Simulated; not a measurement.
# ScP, PBE: a self-consistent calculation at fixed positions

Program: an electronic-structure code (development build), plane waves with its own PAW datasets. The cell is a known structure type with other elements put in, then strained and with its atoms displaced. It was generated, and needn't be a real material.

## Input

Lengths are in Å, energies in eV and positions fractional. Keys for the starting density, mixing and convergence are left out.

```yaml
crystal:
  lattice:
    - [0.112184, 2.752032, 2.87885]
    - [2.763211, 0.182104, 2.80893]
    - [2.878534, 2.797437, 0.06678]
  atoms:
    - { symbol: Sc, position: [0.953637, 0.055727, 0.051249] }
    - { symbol: P, position: [0.487417, 0.502212, 0.485264] }
kpoints:
  mp_grid: { grid: [6, 6, 6], shift: [0.5, 0.5, 0.0] }
magnetization:
  spin_polarized: false
scf:
  occupations: { method: fermi_dirac, width: 0.0116 }
  lower_state_search: "off"
hamiltonian:
  pseudopotentials: { kind: paw }
  xc: pbe
basis:
  ecutwfc: 420
```

## Result

- Free energy: -2894.0944 eV per cell, -1447.0472 eV per atom (its zero depends on the PAW datasets)
- Energy extrapolated to zero smearing: -2894.0944 eV per cell
- Valence electrons: 16
- k-points at the start of the run: 108
- Spin: not polarised

Electrons near each atom are the smooth valence density's integral over a sphere (radii in Å: Sc 1.40, P 1.39). The spheres may overlap, only waves up to 11 Å⁻¹ are summed, and the values aren't ionic charges.

| Atom | Electrons |
|---|---|
| Sc 1 | 9.53 |
| P 2 | 4.61 |

Long-wave Fourier components of the smooth valence density, as the integral over the cell of the density times exp(-iG·r), in electrons:

| h k l | d, Å | Re | Im |
|---|---|---|---|
| 1 1 1 | 3.318 | 4.07 | -2.95 |
| 0 0 1 | 3.212 | 4.17 | -2.35 |
| 1 0 0 | 3.137 | 4.22 | 1.72 |
| 0 1 0 | 3.032 | 4.08 | -2.18 |
| 1 1 0 | 2.808 | 7.52 | -0.25 |
| 0 1 1 | 2.757 | 5.99 | -3.47 |
| 1 0 1 | 2.674 | 6.97 | 0.07 |
| 1 1 2 | 2.005 | 3.37 | -2.53 |
| 2 1 1 | 1.987 | 4.30 | -0.29 |
| 1 0 -1 | 1.972 | 3.52 | 2.28 |
| 1 2 1 | 1.963 | 3.21 | -2.60 |
| 0 1 -1 | 1.890 | 3.92 | -0.13 |
| 1 -1 0 | 1.844 | 2.96 | 2.15 |
| 2 2 1 | 1.719 | 3.00 | -1.42 |

This state isn't known to be the ground state.
